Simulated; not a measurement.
# O2C2NH7, r2SCAN0: a self-consistent calculation at fixed positions

Program: an electronic-structure code (development build), plane waves with its own PAW datasets. The system is an isolated atom, molecule or cluster in a periodic box.

## Input

Lengths are in Å, energies in eV and positions fractional. Keys for the starting density, mixing and convergence are left out.

```yaml
crystal:
  lattice:
    - [16.550538, 0.0, 0.0]
    - [0.0, 14.654082, 0.0]
    - [0.0, 0.0, 16.178993]
  atoms:
    - { symbol: O, position: [0.396001866, 0.572130208, 0.449178311] }
    - { symbol: C, position: [0.45593373, 0.502797472, 0.426763804] }
    - { symbol: "N", position: [0.531926103, 0.537161375, 0.464749387] }
    - { symbol: O, position: [0.525182417, 0.525728406, 0.547984376] }
    - { symbol: C, position: [0.584628828, 0.458335286, 0.57353252] }
    - { symbol: H, position: [0.353445655, 0.568867486, 0.405506328] }
    - { symbol: H, position: [0.438864858, 0.444337415, 0.451413956] }
    - { symbol: H, position: [0.461383568, 0.505490554, 0.36156242] }
    - { symbol: H, position: [0.537325926, 0.600813211, 0.452609442] }
    - { symbol: H, position: [0.574022567, 0.399186789, 0.545749042] }
    - { symbol: H, position: [0.646554345, 0.487869884, 0.556946358] }
    - { symbol: H, position: [0.582480221, 0.455598511, 0.63843758] }
kpoints:
  mp_grid: { grid: [1, 1, 1], shift: [0, 0, 0] }
magnetization:
  spin_polarized: true
scf:
  occupations: { method: gaussian, width: 0.0114 }
hamiltonian:
  pseudopotentials: { kind: paw }
  xc: r2scan0
total_charge: 1
basis:
  ecutwfc: 500
```

## Result

- Free energy: -2123.8003 eV per cell, -176.9834 eV per atom (its zero depends on the PAW datasets)
- Valence electrons: 31
- k-points at the start of the run: 1
- Spin: collinear, with every site's spin moment under 0.01 μB

Electrons near each atom are the smooth valence density's integral over a sphere (radii in Å: O 0.95, C 1.06, N 1.02, H 0.66). The spheres may overlap, only waves up to 11 Å⁻¹ are summed, and the values aren't ionic charges.

| Atom | Electrons |
|---|---|
| O 1 | 5.86 |
| C 2 | 4.85 |
| N 3 | 5.55 |
| O 4 | 5.93 |
| C 5 | 4.76 |
| H 6 | 0.96 |
| H 7 | 1.02 |
| H 8 | 0.92 |
| H 9 | 1.08 |
| H 10 | 1.02 |
| H 11 | 0.81 |
| H 12 | 0.92 |

Long-wave Fourier components of the smooth valence density, as its integral over the cell times exp(-iG·r), in electrons:

| h k l | d, Å | Re | Im |
|---|---|---|---|
| 1 0 0 | 16.550 | -27.5 | -0.25 |
| 0 0 1 | 16.179 | -28.2 | -1.46 |
| 0 1 0 | 14.654 | -29.0 | 3.47 |
| 1 0 1 | 11.569 | 21.3 | 1.56 |
| 1 0 -1 | 11.569 | 28.7 | -0.99 |
| 1 1 0 | 10.972 | 28.0 | -2.96 |
| 1 -1 0 | 10.972 | 23.6 | 3.04 |
| 0 1 1 | 10.861 | 28.1 | -2.08 |
| 0 1 -1 | 10.861 | 24.5 | -4.65 |
| 1 1 1 | 9.081 | -23.5 | 1.52 |
| 1 1 -1 | 9.081 | -27.4 | 4.16 |
| 1 -1 1 | 9.081 | -16.6 | -3.96 |
| 1 -1 -1 | 9.081 | -26.4 | -2.04 |
| 2 0 0 | 8.275 | 18.8 | -0.16 |

A later search on this cell and these settings reached a state 97 meV per atom lower, so the state above isn't the ground state.
